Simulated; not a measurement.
# Sr2I4, r2SCAN: a self-consistent calculation at fixed positions

Program: an electronic-structure code (development build), plane waves with its own PAW datasets. The cell is a known structure type with other elements put in, at an estimated volume, with no exact symmetry. It was generated, and needn't be a real material.

## Input

Lengths are in Å, energies in eV and positions fractional. Keys for the starting density, mixing and convergence are left out.

```yaml
crystal:
  lattice:
    - [-3.15496816, 4.83923945, 4.83837831]
    - [6.13062836, 0.05364008, -0.16304894]
    - [3.24246023, 4.97225014, -4.91749541]
  atoms:
    - { symbol: Sr, position: [0.297951, 0.085547, 0.195798] }
    - { symbol: Sr, position: [0.703387, 0.941779, 0.781807] }
    - { symbol: I, position: [0.265542, 0.373405, 0.578153] }
    - { symbol: I, position: [0.856946, 0.251779, 0.256952] }
    - { symbol: I, position: [0.672831, 0.549082, 0.467916] }
    - { symbol: I, position: [0.108196, 0.698365, 0.742782] }
kpoints:
  mp_grid: { grid: [3, 4, 3], shift: [0.5, 0.5, 0.5] }
magnetization:
  spin_polarized: false
scf:
  occupations: { method: fermi_dirac }
  lower_state_search: "off"
hamiltonian:
  pseudopotentials: { kind: paw }
  xc: r2scan
basis:
  ecutwfc: 500
```

## Result

- Free energy: -37226.9244 eV per cell, -6204.4874 eV per atom (its zero depends on the PAW datasets)
- Energy extrapolated to zero smearing: -37226.8920 eV per cell
- Valence electrons: 88
- k-points at the start of the run: 18
- Spin: not polarised

Electrons near each atom are the smooth valence density's integral over a sphere (radii in Å: Sr 1.40, I 1.40). The spheres may overlap, only waves up to 11 Å⁻¹ are summed, and the values aren't ionic charges.

| Atom | Electrons |
|---|---|
| Sr 1 | 7.82 |
| Sr 2 | 7.84 |
| I 3 | 15.14 |
| I 4 | 15.07 |
| I 5 | 15.14 |
| I 6 | 15.08 |

Long-wave Fourier components of the smooth valence density, as its integral over the cell times exp(-iG·r), in electrons:

| h k l | d, Å | Re | Im |
|---|---|---|---|
| 0 0 1 | 6.909 | -25.8 | 4.52 |
| 1 0 0 | 6.801 | 8.26 | 0.72 |
| 1 -1 -1 | 5.291 | -14.8 | -0.38 |
| 0 1 1 | 5.234 | -2.35 | -1.53 |
| 1 -1 0 | 5.155 | -0.05 | 0.22 |
| 0 1 0 | 5.037 | -15.4 | -7.58 |
| 1 0 1 | 4.905 | 21.6 | 1.98 |
| 1 0 -1 | 4.791 | -10.3 | -3.59 |
| 0 1 2 | 3.640 | -28.5 | 1.38 |
| 1 -1 -2 | 3.634 | 27.6 | -0.46 |
| 2 -1 -1 | 3.577 | -15.0 | -4.39 |
| 2 -1 0 | 3.556 | -23.6 | -0.85 |
| 1 1 1 | 3.524 | -30.0 | -5.41 |
| 1 -1 1 | 3.504 | -16.6 | 2.00 |

This state isn't known to be the ground state.
